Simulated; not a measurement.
# Si8Ta8Ir7Rh, r2SCAN: a self-consistent calculation at fixed positions

Program: an electronic-structure code (development build), plane waves with its own PAW datasets. The cell is a crystal's, with a point defect. It was generated, and needn't be a real material.

## Input

Lengths are in Å, energies in eV and positions fractional. Keys for the starting density, mixing and convergence are left out.

```yaml
crystal:
  lattice:
    - [6.388757, 3.877149, 0.002503]
    - [-6.301334, 3.729838, -0.005962]
    - [0.004821, -0.00332, 7.202766]
  atoms:
    - { symbol: Si, position: [0.023329, 0.264284, 0.363527] }
    - { symbol: Si, position: [0.484002, 0.751798, 0.39031] }
    - { symbol: Si, position: [0.23386, 0.467509, 0.872634] }
    - { symbol: Si, position: [0.753816, 0.987355, 0.896973] }
    - { symbol: Si, position: [0.240408, 0.996149, 0.126503] }
    - { symbol: Si, position: [0.734641, 0.525088, 0.1723] }
    - { symbol: Si, position: [0.498832, 0.26443, 0.641744] }
    - { symbol: Si, position: [0.024611, 0.749715, 0.640833] }
    - { symbol: Ta, position: [0.116535, 0.128192, 0.65394] }
    - { symbol: Ta, position: [0.620617, 0.608812, 0.691261] }
    - { symbol: Ta, position: [0.633964, 0.115135, 0.17649] }
    - { symbol: Ta, position: [0.124021, 0.617839, 0.144703] }
    - { symbol: Ta, position: [0.868316, 0.418225, 0.831481] }
    - { symbol: Ta, position: [0.363759, 0.899213, 0.845679] }
    - { symbol: Ta, position: [0.401138, 0.362417, 0.323712] }
    - { symbol: Ta, position: [0.896238, 0.832, 0.329278] }
    - { symbol: Ir, position: [0.807002, 0.443522, 0.464177] }
    - { symbol: Ir, position: [0.32839, 0.970033, 0.449447] }
    - { symbol: Ir, position: [0.424688, 0.297191, 0.948689] }
    - { symbol: Ir, position: [0.934491, 0.804058, 0.935669] }
    - { symbol: Ir, position: [0.067318, 0.178925, 0.063906] }
    - { symbol: Ir, position: [0.555646, 0.686715, 0.076966] }
    - { symbol: Ir, position: [0.659162, 0.054075, 0.55939] }
    - { symbol: Rh, position: [0.174725, 0.511865, 0.550345] }
kpoints:
  mp_grid: { grid: [3, 3, 3], shift: [0.0, 0.0, 0.5] }
magnetization:
  spin_polarized: false
scf:
  occupations: { method: methfessel_paxton, width: 0.0115 }
  lower_state_search: "off"
hamiltonian:
  pseudopotentials: { kind: paw }
  xc: r2scan
basis:
  ecutwfc: 500
```

## Result

- Free energy: -174736.1331 eV per cell, -7280.6722 eV per atom (its zero depends on the PAW datasets)
- Energy extrapolated to zero smearing: -174736.1331 eV per cell
- Valence electrons: 272
- k-points at the start of the run: 14
- Spin: not polarised

Electrons near each atom are the smooth valence density's integral over a sphere (radii in Å: Si 1.40, Ta 1.40, Ir 1.40, Rh 1.40). The spheres may overlap, only waves up to 11 Å⁻¹ are summed, and the values aren't ionic charges.

| Atom | Electrons |
|---|---|
| Si 1 | 4.43 |
| Si 2 | 4.15 |
| Si 3 | 4.25 |
| Si 4 | 4.17 |
| Si 5 | 4.61 |
| Si 6 | 4.66 |
| Si 7 | 4.77 |
| Si 8 | 4.38 |
| Ta 9 | 11.33 |
| Ta 10 | 11.39 |
| Ta 11 | 11.20 |
| Ta 12 | 11.30 |
| Ta 13 | 11.30 |
| Ta 14 | 11.28 |
| Ta 15 | 11.44 |
| Ta 16 | 11.38 |
| Ir 17 | 16.57 |
| Ir 18 | 16.61 |
| Ir 19 | 16.64 |
| Ir 20 | 16.65 |
| Ir 21 | 16.67 |
| Ir 22 | 16.52 |
| Ir 23 | 16.47 |
| Rh 24 | 16.88 |

Long-wave Fourier components of the smooth valence density, as its integral over the cell times exp(-iG·r), in electrons:

| h k l | d, Å | Re | Im |
|---|---|---|---|
| 0 0 1 | 7.203 | 0.65 | -0.47 |
| 1 0 0 | 6.591 | -2.09 | -2.49 |
| 0 1 0 | 6.458 | -2.75 | -4.53 |
| 1 -1 0 | 6.344 | 4.09 | -12.8 |
| 1 0 -1 | 4.863 | 2.86 | -4.96 |
| 1 0 1 | 4.862 | 1.43 | 0.86 |
| 0 1 -1 | 4.812 | 0.63 | 9.63 |
| 0 1 1 | 4.805 | 3.13 | 5.56 |
| 1 -1 1 | 4.764 | 35.5 | -1.78 |
| 1 -1 -1 | 4.757 | 29.1 | 3.01 |
| 1 1 0 | 3.803 | -16.2 | -0.22 |
| 2 -1 0 | 3.733 | 7.89 | -3.92 |
| 1 -2 0 | 3.660 | -5.65 | -3.95 |
| 0 0 2 | 3.601 | 38.0 | -5.18 |

This state isn't known to be the ground state.
